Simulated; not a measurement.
# SbMgCu, a composed functional: a self-consistent calculation at fixed positions

Program: an electronic-structure code (development build), plane waves with its own PAW datasets. The cell matches entry 1536177 of the Crystallography Open Database, at 0.990 times its volume per atom.

## Input

Lengths are in Å, energies in eV and positions fractional. Keys for the starting density, mixing and convergence are left out.

```yaml
crystal:
  lattice:
    - [0.0, 3.07392, 3.07392]
    - [3.07392, 0.0, 3.07392]
    - [3.07392, 3.07392, 0.0]
  atoms:
    - { symbol: Sb, position: [0.0, 0.0, 0.0] }
    - { symbol: Mg, position: [0.5, 0.5, 0.5] }
    - { symbol: Cu, position: [0.25, 0.25, 0.25] }
kpoints:
  mp_grid: { grid: [5, 5, 5], shift: [0.0, 0.0, 0.0] }
magnetization:
  spin_polarized: false
scf:
  occupations: { method: fermi_dirac, width: 0.0121 }
  lower_state_search: "off"
hamiltonian:
  pseudopotentials: { kind: paw }
  xc: { exchange: { slater: 0.23, pbe: 0.77 }, correlation: pbesol }
basis:
  ecutwfc: 420
```

## Result

- Free energy: -14972.4316 eV per cell, -4990.8105 eV per atom (its zero depends on the PAW datasets)
- Energy extrapolated to zero smearing: -14972.4308 eV per cell
- Valence electrons: 44
- k-points at the start of the run: 10
- Spin: not polarised

Electrons near each atom are the smooth valence density's integral over a sphere (radii in Å: Sb 1.40, Mg 1.40, Cu 1.40). The spheres may overlap, only waves up to 11 Å⁻¹ are summed, and the values aren't ionic charges.

| Atom | Electrons |
|---|---|
| Sb 1 | 13.29 |
| Mg 2 | 9.03 |
| Cu 3 | 18.75 |

Long-wave Fourier components of the smooth valence density, as its integral over the cell times exp(-iG·r), in electrons:

| h k l | d, Å | Re | Im |
|---|---|---|---|
| 0 0 1 | 3.550 | 2.53 | -15.6 |
| 0 1 0 | 3.550 | 2.53 | -15.6 |
| 1 0 0 | 3.550 | 2.53 | -15.6 |
| 1 1 1 | 3.550 | 2.53 | 15.6 |
| 0 1 1 | 3.074 | 1.49 | 0.00 |
| 1 0 1 | 3.074 | 1.49 | 0.00 |
| 1 1 0 | 3.074 | 1.49 | 0.00 |
| 0 1 -1 | 2.174 | 24.5 | 0.00 |
| 1 0 -1 | 2.174 | 24.5 | 0.00 |
| 1 1 2 | 2.174 | 24.5 | 0.00 |
| 1 2 1 | 2.174 | 24.5 | 0.00 |
| 1 -1 0 | 2.174 | 24.5 | 0.00 |
| 2 1 1 | 2.174 | 24.5 | 0.00 |
| 0 1 2 | 1.854 | -0.19 | 10.6 |

This state isn't known to be the ground state.
